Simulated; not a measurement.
# Li2Ga4Pd2Al4Sb4, a composed functional: a self-consistent calculation at fixed positions

Program: an electronic-structure code (development build), plane waves with its own PAW datasets. The cell is a stack of two films. It was generated, and needn't be a real material.

## Input

Lengths are in Å, energies in eV and positions fractional. Keys for the starting density, mixing and convergence are left out.

```yaml
crystal:
  lattice:
    - [4.471853, -0.052016, 0.016829]
    - [-2.280974, 3.876008, 0.020807]
    - [0.084228, 0.168878, 22.010365]
  atoms:
    - { symbol: Li, position: [0.684767, 0.651639, 0.062555] }
    - { symbol: Li, position: [0.011377, 0.306352, 0.220936] }
    - { symbol: Ga, position: [0.026008, 0.322951, 0.102196] }
    - { symbol: Ga, position: [0.359491, 0.979981, 0.258984] }
    - { symbol: Ga, position: [0.350402, 0.989881, 0.019253] }
    - { symbol: Ga, position: [0.691749, 0.6536, 0.178598] }
    - { symbol: Pd, position: [0.346938, 0.996738, 0.141169] }
    - { symbol: Pd, position: [0.679663, 0.647796, 0.299402] }
    - { symbol: Al, position: [0.604316, 0.17199, 0.391678] }
    - { symbol: Al, position: [0.280458, 0.51667, 0.556583] }
    - { symbol: Al, position: [0.958967, 0.842551, 0.724455] }
    - { symbol: Al, position: [0.606677, 0.17378, 0.892788] }
    - { symbol: Sb, position: [0.275178, 0.518439, 0.434646] }
    - { symbol: Sb, position: [0.950399, 0.84322, 0.60206] }
    - { symbol: Sb, position: [0.599549, 0.158993, 0.766782] }
    - { symbol: Sb, position: [0.29089, 0.498437, 0.93298] }
kpoints:
  mp_grid: { grid: [5, 5, 1], shift: [0.5, 0.0, 0.5] }
magnetization:
  spin_polarized: false
scf:
  occupations: { method: methfessel_paxton, width: 0.0709 }
  lower_state_search: "off"
hamiltonian:
  pseudopotentials: { kind: paw }
  xc: { exchange: r2scan, correlation: pbesol }
basis:
  ecutwfc: 500
```

## Result

- Free energy: -57787.6648 eV per cell, -3611.7290 eV per atom (its zero depends on the PAW datasets)
- Energy extrapolated to zero smearing: -57787.6641 eV per cell
- Valence electrons: 166
- k-points at the start of the run: 13
- Spin: not polarised

Electrons near each atom are the smooth valence density's integral over a sphere (radii in Å: Li 1.40, Ga 1.40, Pd 1.40, Al 1.40, Sb 1.40). The spheres may overlap, only waves up to 11 Å⁻¹ are summed, and the values aren't ionic charges.

| Atom | Electrons |
|---|---|
| Li 1 | 2.77 |
| Li 2 | 2.77 |
| Ga 3 | 12.01 |
| Ga 4 | 11.98 |
| Ga 5 | 11.90 |
| Ga 6 | 12.07 |
| Pd 7 | 17.41 |
| Pd 8 | 17.19 |
| Al 9 | 1.86 |
| Al 10 | 1.90 |
| Al 11 | 1.93 |
| Al 12 | 1.95 |
| Sb 13 | 13.21 |
| Sb 14 | 13.21 |
| Sb 15 | 13.22 |
| Sb 16 | 13.18 |

Long-wave Fourier components of the smooth valence density, as its integral over the cell times exp(-iG·r), in electrons:

| h k l | d, Å | Re | Im |
|---|---|---|---|
| 0 0 1 | 22.008 | 23.5 | -41.0 |
| 0 0 2 | 11.004 | -12.9 | -20.4 |
| 0 0 3 | 7.336 | -4.35 | 1.02 |
| 0 0 4 | 5.502 | -1.33 | 1.29 |
| 0 0 5 | 4.402 | 1.82 | 12.4 |
| 1 -1 0 | 3.906 | 0.48 | -9.97 |
| 0 1 0 | 3.849 | 4.44 | 12.3 |
| 1 -1 -1 | 3.846 | -11.9 | 5.77 |
| 1 -1 1 | 3.845 | -22.8 | -12.0 |
| 1 0 0 | 3.827 | -22.1 | -16.0 |
| 0 1 1 | 3.801 | 26.0 | -10.2 |
| 0 1 -1 | 3.781 | -6.02 | -18.7 |
| 1 0 1 | 3.780 | -18.1 | -2.61 |
| 1 0 -1 | 3.762 | -6.87 | -26.9 |

This state isn't known to be the ground state.
